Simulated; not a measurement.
# SnAs, PBE: a self-consistent calculation at fixed positions

Program: an electronic-structure code (development build), plane waves with its own PAW datasets. The cell is a known structure type with other elements put in, then strained and with its atoms displaced. It was generated, and needn't be a real material.

## Input

Lengths are in Å, energies in eV and positions fractional. Keys for the starting density, mixing and convergence are left out.

```yaml
crystal:
  lattice:
    - [-0.089127, 2.951495, 3.093753]
    - [2.963837, 0.039338, 2.965288]
    - [3.033566, 2.892759, -0.030391]
  atoms:
    - { symbol: Sn, position: [0.986042, 0.980009, 0.993065] }
    - { symbol: As, position: [0.244858, 0.223932, 0.24024] }
kpoints:
  mp_grid: { grid: [5, 5, 5], shift: [0.5, 0.5, 0.0] }
magnetization:
  spin_polarized: false
scf:
  occupations: { method: fermi_dirac }
  lower_state_search: "off"
hamiltonian:
  pseudopotentials: { kind: paw }
  xc: pbe
basis:
  ecutwfc: 420
```

## Result

- Free energy: -10879.7171 eV per cell, -5439.8586 eV per atom (its zero depends on the PAW datasets)
- Energy extrapolated to zero smearing: -10879.6915 eV per cell
- Valence electrons: 29
- k-points at the start of the run: 63
- Spin: not polarised

Electrons near each atom are the smooth valence density's integral over a sphere (radii in Å: Sn 1.40, As 1.40). The spheres may overlap, only waves up to 11 Å⁻¹ are summed, and the values aren't ionic charges.

| Atom | Electrons |
|---|---|
| Sn 1 | 12.39 |
| As 2 | 14.23 |

Long-wave Fourier components of the smooth valence density, as its integral over the cell times exp(-iG·r), in electrons:

| h k l | d, Å | Re | Im |
|---|---|---|---|
| 1 0 0 | 3.562 | 9.59 | -10.3 |
| 0 0 1 | 3.468 | 9.76 | -10.6 |
| 1 1 1 | 3.429 | 5.96 | 12.9 |
| 0 1 0 | 3.368 | 10.6 | -9.58 |
| 1 1 0 | 3.040 | -1.92 | -0.24 |
| 0 1 1 | 3.040 | -1.77 | -0.88 |
| 1 0 1 | 2.901 | -1.95 | 0.13 |
| 1 0 -1 | 2.208 | 13.8 | 0.04 |
| 2 1 1 | 2.134 | 12.7 | 4.10 |
| 1 -1 0 | 2.104 | 13.1 | -1.20 |
| 1 2 1 | 2.096 | 12.0 | 5.13 |
| 1 1 2 | 2.093 | 12.4 | 3.99 |
| 0 1 -1 | 2.065 | 12.7 | 1.20 |
| 2 1 0 | 1.870 | 3.02 | 7.85 |

This state isn't known to be the ground state.
